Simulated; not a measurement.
# TiSbO3, PBEsol: a self-consistent calculation at fixed positions

Program: an electronic-structure code (development build), plane waves with its own PAW datasets. The cell is a crystal's, with a point defect. It was generated, and needn't be a real material.

## Input

Lengths are in Å, energies in eV and positions fractional. Keys for the starting density, mixing and convergence are left out.

```yaml
crystal:
  lattice:
    - [3.903577, 0.000162, -0.000501]
    - [0.000162, 3.903326, -0.000348]
    - [-0.000533, -0.000371, 4.154906]
  atoms:
    - { symbol: Ti, position: [0.011633, 0.976657, 0.974239] }
    - { symbol: Sb, position: [0.483035, 0.498297, 0.557013] }
    - { symbol: O, position: [0.495197, 0.484052, 0.094809] }
    - { symbol: O, position: [0.483991, 0.001388, 0.621083] }
    - { symbol: O, position: [0.00266, 0.493432, 0.603121] }
kpoints:
  mp_grid: { grid: [5, 5, 4], shift: [0.0, 0.0, 0.0] }
magnetization:
  spin_polarized: false
scf:
  occupations: { method: fermi_dirac }
  lower_state_search: "off"
hamiltonian:
  pseudopotentials: { kind: paw }
  xc: pbesol
basis:
  ecutwfc: 420
```

## Result

- Free energy: -10560.7537 eV per cell, -2112.1507 eV per atom (its zero depends on the PAW datasets)
- Energy extrapolated to zero smearing: -10560.6292 eV per cell
- Valence electrons: 45
- k-points at the start of the run: 51
- Spin: not polarised

Electrons near each atom are the smooth valence density's integral over a sphere (radii in Å: Ti 1.40, Sb 1.40, O 0.95). The spheres may overlap, only waves up to 11 Å⁻¹ are summed, and the values aren't ionic charges.

| Atom | Electrons |
|---|---|
| Ti 1 | 10.51 |
| Sb 2 | 14.11 |
| O 3 | 5.68 |
| O 4 | 5.78 |
| O 5 | 5.79 |

Long-wave Fourier components of the smooth valence density, as its integral over the cell times exp(-iG·r), in electrons:

| h k l | d, Å | Re | Im |
|---|---|---|---|
| 0 0 1 | 4.155 | -4.97 | 9.09 |
| 1 0 0 | 3.904 | -6.86 | -2.50 |
| 0 1 0 | 3.903 | -6.99 | 0.40 |
| 1 0 -1 | 2.845 | 10.1 | 0.26 |
| 0 1 -1 | 2.845 | 11.7 | -0.12 |
| 0 1 1 | 2.845 | 11.2 | 1.92 |
| 1 0 1 | 2.845 | 11.4 | 0.90 |
| 1 1 0 | 2.760 | 10.7 | 1.50 |
| 1 -1 0 | 2.760 | 10.6 | -1.26 |
| 1 1 -1 | 2.300 | 7.44 | 3.61 |
| 1 -1 -1 | 2.299 | 7.54 | 1.30 |
| 1 -1 1 | 2.299 | 7.45 | -5.23 |
| 1 1 1 | 2.299 | 7.81 | -2.90 |
| 0 0 2 | 2.078 | 11.8 | -11.6 |

This state isn't known to be the ground state.
